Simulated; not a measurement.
# Al8Mg23, PBE: a self-consistent calculation at fixed positions

Program: an electronic-structure code (development build), plane waves with its own PAW datasets. The cell is a crystal's, with a point defect. It was generated, and needn't be a real material.

## Input

Lengths are in Å, energies in eV and positions fractional. Keys for the starting density, mixing and convergence are left out.

```yaml
crystal:
  lattice:
    - [0.164658, 8.621435, -0.006955]
    - [6.469246, -2.035234, 4.130571]
    - [4.441749, 4.399785, -8.290785]
  atoms:
    - { symbol: Al, position: [0.001436, 0.994901, 0.987766] }
    - { symbol: Al, position: [0.997704, 0.002012, 0.502002] }
    - { symbol: Al, position: [0.010664, 0.487586, 0.735322] }
    - { symbol: Al, position: [0.988541, 0.523091, 0.24363] }
    - { symbol: Al, position: [0.521326, 0.005715, 0.987495] }
    - { symbol: Al, position: [0.502079, 0.993421, 0.504229] }
    - { symbol: Al, position: [0.502434, 0.504325, 0.746974] }
    - { symbol: Al, position: [0.49063, 0.498793, 0.256859] }
    - { symbol: Mg, position: [0.2409, 0.249584, 0.635432] }
    - { symbol: Mg, position: [0.260552, 0.268878, 0.116127] }
    - { symbol: Mg, position: [0.26343, 0.754309, 0.879299] }
    - { symbol: Mg, position: [0.235973, 0.752113, 0.388058] }
    - { symbol: Mg, position: [0.734607, 0.237718, 0.620285] }
    - { symbol: Mg, position: [0.75787, 0.250004, 0.113743] }
    - { symbol: Mg, position: [0.76608, 0.744928, 0.876717] }
    - { symbol: Mg, position: [0.762323, 0.751601, 0.371151] }
    - { symbol: Mg, position: [0.114636, 0.378633, 0.446174] }
    - { symbol: Mg, position: [0.123814, 0.877845, 0.192809] }
    - { symbol: Mg, position: [0.112996, 0.861655, 0.696718] }
    - { symbol: Mg, position: [0.628765, 0.372638, 0.445214] }
    - { symbol: Mg, position: [0.648455, 0.384287, 0.93433] }
    - { symbol: Mg, position: [0.630151, 0.864019, 0.197442] }
    - { symbol: Mg, position: [0.60978, 0.878587, 0.688036] }
    - { symbol: Mg, position: [0.379483, 0.112257, 0.300248] }
    - { symbol: Mg, position: [0.368257, 0.12091, 0.807711] }
    - { symbol: Mg, position: [0.368115, 0.634398, 0.064238] }
    - { symbol: Mg, position: [0.37187, 0.624013, 0.576492] }
    - { symbol: Mg, position: [0.867169, 0.138503, 0.309667] }
    - { symbol: Mg, position: [0.875988, 0.127851, 0.816496] }
    - { symbol: Mg, position: [0.894209, 0.638216, 0.060793] }
    - { symbol: Mg, position: [0.863057, 0.621425, 0.571375] }
kpoints:
  mp_grid: { grid: [3, 3, 2], shift: [0.5, 0.0, 0.5] }
magnetization:
  spin_polarized: false
scf:
  occupations: { method: fermi_dirac }
  lower_state_search: "off"
hamiltonian:
  pseudopotentials: { kind: paw }
  xc: pbe
basis:
  ecutwfc: 420
```

## Result

- Free energy: -48544.7257 eV per cell, -1565.9589 eV per atom (its zero depends on the PAW datasets)
- Energy extrapolated to zero smearing: -48544.4941 eV per cell
- Valence electrons: 254
- k-points at the start of the run: 9
- Spin: not polarised

Electrons near each atom are the smooth valence density's integral over a sphere (radii in Å: Al 1.40, Mg 1.40). The spheres may overlap, only waves up to 11 Å⁻¹ are summed, and the values aren't ionic charges.

| Atom | Electrons |
|---|---|
| Al 1 | 1.97 |
| Al 2 | 1.95 |
| Al 3 | 1.99 |
| Al 4 | 2.00 |
| Al 5 | 1.96 |
| Al 6 | 1.99 |
| Al 7 | 1.96 |
| Al 8 | 1.92 |
| Mg 9 | 8.98 |
| Mg 10 | 8.91 |
| Mg 11 | 9.02 |
| Mg 12 | 9.00 |
| Mg 13 | 9.04 |
| Mg 14 | 8.98 |
| Mg 15 | 9.03 |
| Mg 16 | 9.05 |
| Mg 17 | 9.00 |
| Mg 18 | 9.02 |
| Mg 19 | 9.04 |
| Mg 20 | 9.02 |
| Mg 21 | 8.99 |
| Mg 22 | 9.00 |
| Mg 23 | 9.06 |
| Mg 24 | 8.95 |
| Mg 25 | 9.00 |
| Mg 26 | 8.97 |
| Mg 27 | 9.03 |
| Mg 28 | 8.99 |
| Mg 29 | 9.04 |
| Mg 30 | 9.02 |
| Mg 31 | 9.02 |

Long-wave Fourier components of the smooth valence density, as its integral over the cell times exp(-iG·r), in electrons:

| h k l | d, Å | Re | Im |
|---|---|---|---|
| 0 0 1 | 9.332 | -7.50 | 0.03 |
| 0 1 0 | 7.681 | 5.98 | 8.88 |
| 1 0 0 | 7.639 | -3.16 | 7.87 |
| 1 0 1 | 7.633 | -4.84 | 1.06 |
| 1 -1 1 | 6.262 | 4.22 | -7.45 |
| 0 1 -1 | 6.182 | 6.80 | 4.44 |
| 1 -1 0 | 6.004 | -4.95 | -9.76 |
| 0 1 1 | 5.707 | 4.44 | 7.29 |
| 1 0 -1 | 4.995 | -3.25 | 7.29 |
| 1 0 2 | 4.990 | -8.67 | 5.22 |
| 1 1 0 | 4.973 | 8.52 | 1.18 |
| 1 1 1 | 4.838 | 9.56 | 3.02 |
| 0 0 2 | 4.666 | -6.58 | -7.75 |
| 1 -1 2 | 4.651 | 4.31 | -5.63 |

This state isn't known to be the ground state.
